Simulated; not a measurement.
# In4O12B4, a composed functional: a self-consistent calculation at fixed positions

Program: an electronic-structure code (development build), plane waves with its own PAW datasets. The cell is strained, with displaced atoms. It was generated, and needn't be a real material.

## Input

Lengths are in Å, energies in eV and positions fractional. Keys for the starting density, mixing and convergence are left out.

```yaml
crystal:
  lattice:
    - [4.889452, 2.819068, -5.219067]
    - [-2.444776, 4.233714, 0.002721]
    - [2.440689, 1.412228, 5.216745]
  atoms:
    - { symbol: In, position: [0.999748, 0.987043, 0.012392] }
    - { symbol: In, position: [0.495856, 0.49868, 0.481179] }
    - { symbol: In, position: [0.993469, 0.52087, 0.504001] }
    - { symbol: In, position: [0.49648, 0.984446, 0.997585] }
    - { symbol: O, position: [0.111604, 0.628762, 0.864827] }
    - { symbol: O, position: [0.604176, 0.146501, 0.360026] }
    - { symbol: O, position: [0.256568, 0.215442, 0.000464] }
    - { symbol: O, position: [0.759526, 0.704566, 0.505746] }
    - { symbol: O, position: [0.378794, 0.671478, 0.134133] }
    - { symbol: O, position: [0.897971, 0.156169, 0.645867] }
    - { symbol: O, position: [0.395732, 0.856991, 0.634755] }
    - { symbol: O, position: [0.888053, 0.348934, 0.152782] }
    - { symbol: O, position: [0.250287, 0.276734, 0.504278] }
    - { symbol: O, position: [0.76555, 0.783493, 0.999422] }
    - { symbol: O, position: [0.117502, 0.84837, 0.355939] }
    - { symbol: O, position: [0.607567, 0.361274, 0.856583] }
    - { symbol: B, position: [0.245002, 0.484594, 0.996043] }
    - { symbol: B, position: [0.756784, 0.98934, 0.516113] }
    - { symbol: B, position: [0.244764, 0.988583, 0.497161] }
    - { symbol: B, position: [0.757348, 0.491474, 0.998664] }
kpoints:
  mp_grid: { grid: [3, 4, 3], shift: [0.5, 0.5, 0.5] }
magnetization:
  spin_polarized: false
scf:
  occupations: { method: gaussian, width: 0.0784 }
  lower_state_search: "off"
hamiltonian:
  pseudopotentials: { kind: paw }
  xc:
    exchange: { pbe: { weight: 1.0, kappa: 1.294, mu: 0.152 } }
    correlation: lyp
basis:
  ecutwfc: 420
```

## Result

- Free energy: -29549.5109 eV per cell, -1477.4755 eV per atom (its zero depends on the PAW datasets)
- Energy extrapolated to zero smearing: -29549.5109 eV per cell
- Valence electrons: 136
- k-points at the start of the run: 18
- Spin: not polarised

Electrons near each atom are the smooth valence density's integral over a sphere (radii in Å: In 1.40, O 0.95, B 1.15). The spheres may overlap, only waves up to 11 Å⁻¹ are summed, and the values aren't ionic charges.

| Atom | Electrons |
|---|---|
| In 1 | 11.55 |
| In 2 | 11.48 |
| In 3 | 11.63 |
| In 4 | 11.52 |
| O 5 | 5.93 |
| O 6 | 5.78 |
| O 7 | 5.92 |
| O 8 | 5.90 |
| O 9 | 5.85 |
| O 10 | 5.83 |
| O 11 | 5.86 |
| O 12 | 5.88 |
| O 13 | 5.83 |
| O 14 | 5.86 |
| O 15 | 5.97 |
| O 16 | 5.83 |
| B 17 | 5.48 |
| B 18 | 4.58 |
| B 19 | 5.39 |
| B 20 | 5.05 |

Long-wave Fourier components of the smooth valence density, as the integral over the cell of the density times exp(-iG·r), in electrons:

| h k l | d, Å | Re | Im |
|---|---|---|---|
| 1 0 0 | 7.447 | 0.86 | -0.93 |
| 0 0 1 | 5.745 | 0.03 | -1.28 |
| 1 0 -1 | 5.218 | 0.97 | -0.89 |
| 0 1 0 | 4.889 | -0.30 | 2.75 |
| 1 -1 0 | 4.088 | -2.06 | -2.65 |
| 1 1 0 | 4.086 | -0.19 | -0.05 |
| 1 0 1 | 4.085 | -0.38 | -0.36 |
| 0 1 1 | 3.724 | 18.5 | 0.00 |
| 2 0 0 | 3.723 | 16.3 | 3.62 |
| 0 1 -1 | 3.722 | 17.2 | 1.60 |
| 1 -1 -1 | 3.570 | 0.90 | 1.97 |
| 1 1 -1 | 3.566 | 0.37 | 2.80 |
| 2 0 -1 | 3.553 | -1.11 | 0.37 |
| 1 1 1 | 3.135 | 0.17 | -2.46 |

This state isn't known to be the ground state.
